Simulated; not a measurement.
# Rb14H14, PBE: a self-consistent calculation at fixed positions

Program: an electronic-structure code (development build), plane waves with its own PAW datasets. The cell is a slab in vacuum. It was generated, and needn't be a real material.

## Input

Lengths are in Å, energies in eV and positions fractional. Keys for the starting density, mixing and convergence are left out.

```yaml
crystal:
  lattice:
    - [4.129314, 0.0, 0.0]
    - [2.148411, 3.683093, 0.0]
    - [0.0, 0.0, 63.07663198]
  atoms:
    - { symbol: Rb, position: [0.064398, 0.099801, 0.13475672] }
    - { symbol: Rb, position: [0.459743, 0.33009, 0.18912957] }
    - { symbol: Rb, position: [0.801846, 0.641905, 0.25089232] }
    - { symbol: Rb, position: [0.162463, 0.896272, 0.29721003] }
    - { symbol: Rb, position: [0.630382, 0.25965, 0.35550466] }
    - { symbol: Rb, position: [0.952194, 0.522797, 0.4100116] }
    - { symbol: Rb, position: [0.217691, 0.747544, 0.45624137] }
    - { symbol: Rb, position: [0.645927, 0.045945, 0.5166066] }
    - { symbol: Rb, position: [0.966192, 0.297427, 0.56528573] }
    - { symbol: Rb, position: [0.410834, 0.627184, 0.62450595] }
    - { symbol: Rb, position: [0.684005, 0.893066, 0.6792358] }
    - { symbol: Rb, position: [0.093143, 0.22579, 0.73157549] }
    - { symbol: Rb, position: [0.509461, 0.427998, 0.77882053] }
    - { symbol: Rb, position: [0.896595, 0.660249, 0.83948268] }
    - { symbol: H, position: [0.828503, 0.755817, 0.16157787] }
    - { symbol: H, position: [0.139468, 0.982674, 0.22093828] }
    - { symbol: H, position: [0.507182, 0.338647, 0.27103148] }
    - { symbol: H, position: [0.831157, 0.539299, 0.32333286] }
    - { symbol: H, position: [0.195686, 0.830099, 0.38574431] }
    - { symbol: H, position: [0.609032, 0.084874, 0.43289444] }
    - { symbol: H, position: [0.90946, 0.424258, 0.48561812] }
    - { symbol: H, position: [0.283542, 0.760736, 0.53842017] }
    - { symbol: H, position: [0.630651, 0.076027, 0.59932264] }
    - { symbol: H, position: [0.002537, 0.29938, 0.65272463] }
    - { symbol: H, position: [0.361734, 0.588228, 0.70514094] }
    - { symbol: H, position: [0.794778, 0.842465, 0.761715] }
    - { symbol: H, position: [0.126517, 0.114293, 0.81611746] }
    - { symbol: H, position: [0.525618, 0.468532, 0.86524328] }
kpoints:
  mp_grid: { grid: [5, 5, 1], shift: [0.0, 0.0, 0.0] }
magnetization:
  spin_polarized: false
scf:
  occupations: { method: methfessel_paxton, width: 0.0576 }
  lower_state_search: "off"
hamiltonian:
  pseudopotentials: { kind: paw }
  xc: pbe
efield:
  axis: 3
  dipole_correction: true
basis:
  ecutwfc: 420
```

## Result

- Free energy: -45965.4648 eV per cell, -1641.6237 eV per atom (its zero depends on the PAW datasets)
- Energy extrapolated to zero smearing: -45965.4644 eV per cell
- Valence electrons: 140
- k-points at the start of the run: 13
- Spin: not polarised

Electrons near each atom are the smooth valence density's integral over a sphere (radii in Å: Rb 1.40, H 0.66). The spheres may overlap, only waves up to 11 Å⁻¹ are summed, and the values aren't ionic charges.

| Atom | Electrons |
|---|---|
| Rb 1 | 7.45 |
| Rb 2 | 7.46 |
| Rb 3 | 7.48 |
| Rb 4 | 7.47 |
| Rb 5 | 7.46 |
| Rb 6 | 7.50 |
| Rb 7 | 7.47 |
| Rb 8 | 7.47 |
| Rb 9 | 7.46 |
| Rb 10 | 7.47 |
| Rb 11 | 7.47 |
| Rb 12 | 7.47 |
| Rb 13 | 7.48 |
| Rb 14 | 7.47 |
| H 15 | 0.61 |
| H 16 | 0.59 |
| H 17 | 0.63 |
| H 18 | 0.60 |
| H 19 | 0.61 |
| H 20 | 0.63 |
| H 21 | 0.59 |
| H 22 | 0.62 |
| H 23 | 0.60 |
| H 24 | 0.61 |
| H 25 | 0.61 |
| H 26 | 0.63 |
| H 27 | 0.59 |
| H 28 | 0.53 |

Long-wave Fourier components of the smooth valence density, as its integral over the cell times exp(-iG·r), in electrons:

| h k l | d, Å | Re | Im |
|---|---|---|---|
| 0 0 1 | 63.077 | -41.1 | -2.27 |
| 0 0 2 | 31.538 | -29.1 | -2.86 |
| 0 0 3 | 21.026 | -13.6 | -4.99 |
| 0 0 4 | 15.769 | 0.23 | 0.71 |
| 0 0 5 | 12.615 | 4.65 | 2.37 |
| 0 0 6 | 10.513 | 5.05 | 4.31 |
| 0 0 7 | 9.011 | 12.7 | 4.88 |
| 0 0 8 | 7.885 | 1.99 | -5.75 |
| 0 0 9 | 7.008 | -3.46 | 3.21 |
| 0 0 10 | 6.308 | -11.8 | -3.20 |
| 0 0 11 | 5.734 | 0.62 | -2.52 |
| 0 0 12 | 5.256 | -2.06 | -10.9 |
| 0 0 13 | 4.852 | 3.71 | 5.55 |
| 0 0 14 | 4.505 | 3.26 | 12.9 |

This state isn't known to be the ground state.
